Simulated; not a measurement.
# CrSe2Li, a composed functional: a self-consistent calculation at fixed positions

Program: an electronic-structure code (development build), plane waves with its own PAW datasets. The cell is a known structure type with other elements put in, at an estimated volume. It was generated, and needn't be a real material.

## Input

Lengths are in Å, energies in eV and positions fractional. Keys for the starting density, mixing and convergence are left out.

```yaml
crystal:
  lattice:
    - [1.795433, 3.109778, 0.0]
    - [-1.795433, 3.109778, 0.0]
    - [0.0, 0.0, 6.254924]
  atoms:
    - { symbol: Cr, position: [0.0, 0.0, 0.0] }
    - { symbol: Se, position: [0.3333, 0.3334, 0.2247] }
    - { symbol: Se, position: [0.6667, 0.6666, 0.7753] }
    - { symbol: Li, position: [0.0, 0.0, 0.5] }
kpoints:
  mp_grid: { grid: [6, 6, 3], shift: [0.0, 0.0, 0.0] }
magnetization:
  spin_polarized: false
scf:
  occupations: { method: fermi_dirac }
  lower_state_search: "off"
hamiltonian:
  pseudopotentials: { kind: paw }
  xc: { exchange: r2scan, correlation: pbe }
basis:
  ecutwfc: 500
```

## Result

- Free energy: -14545.3208 eV per cell, -3636.3302 eV per atom (its zero depends on the PAW datasets)
- Energy extrapolated to zero smearing: -14545.2226 eV per cell
- Valence electrons: 49
- k-points at the start of the run: 34
- Spin: not polarised

Electrons near each atom are the smooth valence density's integral over a sphere (radii in Å: Cr 1.40, Se 1.40, Li 1.40). The spheres may overlap, only waves up to 11 Å⁻¹ are summed, and the values aren't ionic charges.

| Atom | Electrons |
|---|---|
| Cr 1 | 13.39 |
| Se 2 | 15.23 |
| Se 3 | 15.23 |
| Li 4 | 2.70 |

Long-wave Fourier components of the smooth valence density, as its integral over the cell times exp(-iG·r), in electrons:

| h k l | d, Å | Re | Im |
|---|---|---|---|
| 0 0 1 | 6.255 | 14.6 | 0.00 |
| 0 0 2 | 3.127 | -9.90 | 0.00 |
| 0 1 0 | 3.110 | 0.25 | 0.00 |
| 1 1 0 | 3.110 | 0.27 | 0.00 |
| 1 0 0 | 3.110 | 0.27 | 0.00 |
| 0 1 1 | 2.785 | -12.3 | 0.00 |
| 0 1 -1 | 2.785 | 23.2 | 0.00 |
| 1 1 1 | 2.785 | 23.2 | 0.00 |
| 1 1 -1 | 2.785 | -12.3 | 0.00 |
| 1 0 1 | 2.785 | -12.3 | 0.00 |
| 1 0 -1 | 2.785 | 23.2 | 0.00 |
| 0 1 2 | 2.205 | 12.3 | 0.00 |
| 0 1 -2 | 2.205 | 21.5 | 0.00 |
| 1 0 2 | 2.205 | 12.3 | 0.00 |

This state isn't known to be the ground state.
